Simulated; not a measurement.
# K3Ga9, r2SCAN with spin-orbit coupling: a self-consistent calculation at fixed positions

Program: an electronic-structure code (development build), plane waves with its own PAW datasets. The cell is a known structure type with other elements put in, then strained and with its atoms displaced. It was generated, and needn't be a real material.

## Input

Lengths are in Å, energies in eV and positions fractional. Keys for the starting density, mixing and convergence are left out.

```yaml
crystal:
  lattice:
    - [0.066603, 6.277769, 0.063682]
    - [6.276138, 0.066603, -0.100412]
    - [3.29568, 3.093348, -7.956722]
  atoms:
    - { symbol: K, position: [0.020534, 0.005166, 0.977264] }
    - { symbol: Ga, position: [0.591852, 0.339914, 0.785383] }
    - { symbol: Ga, position: [0.632259, 0.375891, 0.243011] }
    - { symbol: Ga, position: [0.583311, 0.910144, 0.763536] }
    - { symbol: Ga, position: [0.053634, 0.375697, 0.227093] }
    - { symbol: Ga, position: [0.491778, 0.475965, 0.003648] }
    - { symbol: Ga, position: [0.763108, 0.538057, 0.414449] }
    - { symbol: Ga, position: [0.406262, 0.172879, 0.594964] }
    - { symbol: Ga, position: [0.769377, 0.951414, 0.470819] }
    - { symbol: Ga, position: [0.002253, 0.229563, 0.530591] }
    - { symbol: K, position: [0.354184, 0.847577, 0.286184] }
    - { symbol: K, position: [0.113515, 0.651275, 0.720596] }
kpoints:
  mp_grid: { grid: [3, 3, 3], shift: [0.0, 0.5, 0.5] }
magnetization:
  noncollinear: true
  spin_orbit: true
scf:
  occupations: { method: fermi_dirac }
hamiltonian:
  pseudopotentials: { kind: paw_fr }
  xc: r2scan
basis:
  ecutwfc: 500
```

## Result

- Free energy: -38716.8234 eV per cell, -3226.4019 eV per atom (its zero depends on the PAW datasets)
- Energy extrapolated to zero smearing: -38716.7564 eV per cell
- Valence electrons: 144
- k-points at the start of the run: 14
- Spin: spinor wavefunctions, with every site's spin moment under 0.01 μB

Electrons near each atom are the smooth valence density's integral over a sphere (radii in Å: K 1.40, Ga 1.40). The spheres may overlap, only waves up to 11 Å⁻¹ are summed, and the values aren't ionic charges.

| Atom | Electrons |
|---|---|
| K 1 | 7.83 |
| Ga 2 | 11.90 |
| Ga 3 | 12.03 |
| Ga 4 | 12.08 |
| Ga 5 | 12.03 |
| Ga 6 | 12.02 |
| Ga 7 | 12.05 |
| Ga 8 | 12.00 |
| Ga 9 | 11.98 |
| Ga 10 | 12.02 |
| K 11 | 7.82 |
| K 12 | 7.83 |

Long-wave Fourier components of the smooth valence density, as the integral over the cell of the density times exp(-iG·r), in electrons:

| h k l | d, Å | Re | Im |
|---|---|---|---|
| 0 0 1 | 7.934 | -21.7 | 1.45 |
| 0 1 1 | 5.898 | -16.6 | 26.7 |
| 1 0 0 | 5.877 | -15.7 | 21.3 |
| 1 0 1 | 5.795 | -8.18 | -28.8 |
| 0 1 0 | 5.771 | -10.4 | -25.5 |
| 1 1 1 | 4.486 | 2.84 | 0.35 |
| 1 -1 0 | 4.389 | 3.04 | -6.07 |
| 0 1 2 | 4.109 | -2.06 | -6.45 |
| 1 0 -1 | 4.086 | -14.5 | 2.33 |
| 1 0 2 | 4.004 | -4.18 | 1.19 |
| 0 1 -1 | 3.981 | -10.0 | -12.7 |
| 0 0 2 | 3.967 | -6.87 | 3.43 |
| 1 1 2 | 3.918 | 16.2 | 9.44 |
| 1 -1 -1 | 3.902 | 7.69 | -4.00 |

This state isn't known to be the ground state.
